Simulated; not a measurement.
# ZrK2O6B2, a composed functional: a self-consistent calculation at fixed positions

Program: an electronic-structure code (development build), plane waves with its own PAW datasets. The cell is a crystal's, with a point defect. It was generated, and needn't be a real material. It carries a charge of +2 e.

## Input

Lengths are in Å, energies in eV and positions fractional. Keys for the starting density, mixing and convergence are left out.

```yaml
crystal:
  lattice:
    - [2.723078, 4.643862, -0.076437]
    - [-2.672234, 4.614507, -0.031449]
    - [-0.066673, -3.15497, 5.83781]
  atoms:
    - { symbol: Zr, position: [0.997084, 0.008973, 0.997657] }
    - { symbol: K, position: [0.211042, 0.216566, 0.628625] }
    - { symbol: K, position: [0.786882, 0.797192, 0.371328] }
    - { symbol: O, position: [0.387807, 0.417766, 0.199909] }
    - { symbol: B, position: [0.606309, 0.594577, 0.787274] }
    - { symbol: O, position: [0.254079, 0.247743, 0.210301] }
    - { symbol: B, position: [0.707855, 0.255782, 0.216528] }
    - { symbol: O, position: [0.257604, 0.710943, 0.22723] }
    - { symbol: O, position: [0.313466, 0.755349, 0.793711] }
    - { symbol: O, position: [0.734405, 0.746456, 0.784595] }
    - { symbol: O, position: [0.748791, 0.288331, 0.782015] }
kpoints:
  mp_grid: { grid: [4, 4, 3], shift: [0.5, 0.5, 0.0] }
magnetization:
  spin_polarized: false
scf:
  occupations: { method: fermi_dirac }
  lower_state_search: "off"
hamiltonian:
  pseudopotentials: { kind: paw }
  xc: { exchange: { rpw86: 0.59, slater: 0.41 }, correlation: lda }
total_charge: 2
basis:
  ecutwfc: 420
```

## Result

- Free energy: -11026.6631 eV per cell, -1002.4239 eV per atom (its zero depends on the PAW datasets)
- Energy extrapolated to zero smearing: -11026.6289 eV per cell
- Valence electrons: 70
- k-points at the start of the run: 24
- Spin: not polarised

Electrons near each atom are the smooth valence density's integral over a sphere (radii in Å: Zr 1.40, K 1.40, O 0.95, B 1.15). The spheres may overlap, only waves up to 11 Å⁻¹ are summed, and the values aren't ionic charges.

| Atom | Electrons |
|---|---|
| Zr 1 | 10.20 |
| K 2 | 7.83 |
| K 3 | 7.83 |
| O 4 | 6.01 |
| B 5 | 5.37 |
| O 6 | 5.68 |
| B 7 | 2.92 |
| O 8 | 5.82 |
| O 9 | 5.78 |
| O 10 | 5.87 |
| O 11 | 5.79 |

Long-wave Fourier components of the smooth valence density, as the integral over the cell of the density times exp(-iG·r), in electrons:

| h k l | d, Å | Re | Im |
|---|---|---|---|
| 0 0 1 | 5.800 | 7.80 | 0.84 |
| 1 1 -1 | 4.499 | 1.91 | -1.98 |
| 1 0 0 | 4.492 | 2.67 | -4.77 |
| 0 1 0 | 4.486 | 3.32 | 1.39 |
| 1 0 -1 | 4.169 | 12.2 | -1.82 |
| 0 1 -1 | 4.089 | 4.73 | -2.58 |
| 1 1 0 | 4.047 | 4.87 | 0.38 |
| 1 1 -2 | 3.207 | 0.11 | -2.38 |
| 0 1 1 | 3.178 | 1.39 | 1.97 |
| 1 0 1 | 3.146 | -5.81 | -0.58 |
| 0 0 2 | 2.900 | -19.7 | 0.46 |
| 1 0 -2 | 2.829 | 25.9 | 3.09 |
| 0 1 -2 | 2.780 | 24.7 | -4.16 |
| 1 1 1 | 2.751 | 23.9 | 1.38 |

This state isn't known to be the ground state.
